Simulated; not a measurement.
# Er2Pt2, PBE: a self-consistent calculation at fixed positions

Program: an electronic-structure code (development build), plane waves with its own PAW datasets. The cell is a known structure type with other elements put in, then strained and with its atoms displaced. It was generated, and needn't be a real material.

## Input

Lengths are in Å, energies in eV and positions fractional. Keys for the starting density, mixing and convergence are left out.

```yaml
crystal:
  lattice:
    - [3.723983, -0.006039, 0.020448]
    - [1.870447, -5.17857, -0.000312]
    - [-0.024148, -0.008888, -4.366303]
  atoms:
    - { symbol: Er, position: [0.16691, 0.687306, 0.716356] }
    - { symbol: Er, position: [0.826216, 0.2913, 0.241902] }
    - { symbol: Pt, position: [0.404345, 0.153206, 0.767763] }
    - { symbol: Pt, position: [0.643737, 0.787119, 0.246286] }
kpoints:
  mp_grid: { grid: [5, 4, 4], shift: [0.0, 0.5, 0.5] }
magnetization:
  spin_polarized: false
scf:
  occupations: { method: fermi_dirac }
  lower_state_search: "off"
hamiltonian:
  pseudopotentials: { kind: paw }
  xc: pbe
basis:
  ecutwfc: 420
```

## Result

- Free energy: -49222.0797 eV per cell, -12305.5199 eV per atom (its zero depends on the PAW datasets)
- Energy extrapolated to zero smearing: -49221.5100 eV per cell
- Valence electrons: 80
- k-points at the start of the run: 40
- Spin: not polarised

Electrons near each atom are the smooth valence density's integral over a sphere (radii in Å: Er 1.40, Pt 1.40). The spheres may overlap, only waves up to 11 Å⁻¹ are summed, and the values aren't ionic charges.

| Atom | Electrons |
|---|---|
| Er 1 | 20.14 |
| Er 2 | 20.17 |
| Pt 3 | 17.06 |
| Pt 4 | 17.12 |

Long-wave Fourier components of the smooth valence density, as its integral over the cell times exp(-iG·r), in electrons:

| h k l | d, Å | Re | Im |
|---|---|---|---|
| 0 1 0 | 5.176 | 0.11 | 1.48 |
| 0 0 1 | 4.366 | -0.91 | -0.45 |
| 1 1 0 | 3.508 | -1.32 | 1.09 |
| 1 0 0 | 3.500 | -2.52 | 3.06 |
| 0 1 1 | 3.344 | -5.72 | -2.42 |
| 0 1 -1 | 3.330 | 9.45 | -6.81 |
| 1 0 -1 | 2.747 | -39.4 | 4.28 |
| 1 1 -1 | 2.747 | 25.1 | -0.26 |
| 1 1 1 | 2.723 | -29.8 | -4.60 |
| 1 0 1 | 2.716 | 34.7 | 1.02 |
| 0 2 0 | 2.588 | -32.3 | -7.40 |
| 1 2 0 | 2.535 | -23.5 | -3.72 |
| 1 -1 0 | 2.527 | -19.7 | -0.84 |
| 0 2 1 | 2.230 | 24.8 | 7.46 |

This state isn't known to be the ground state.
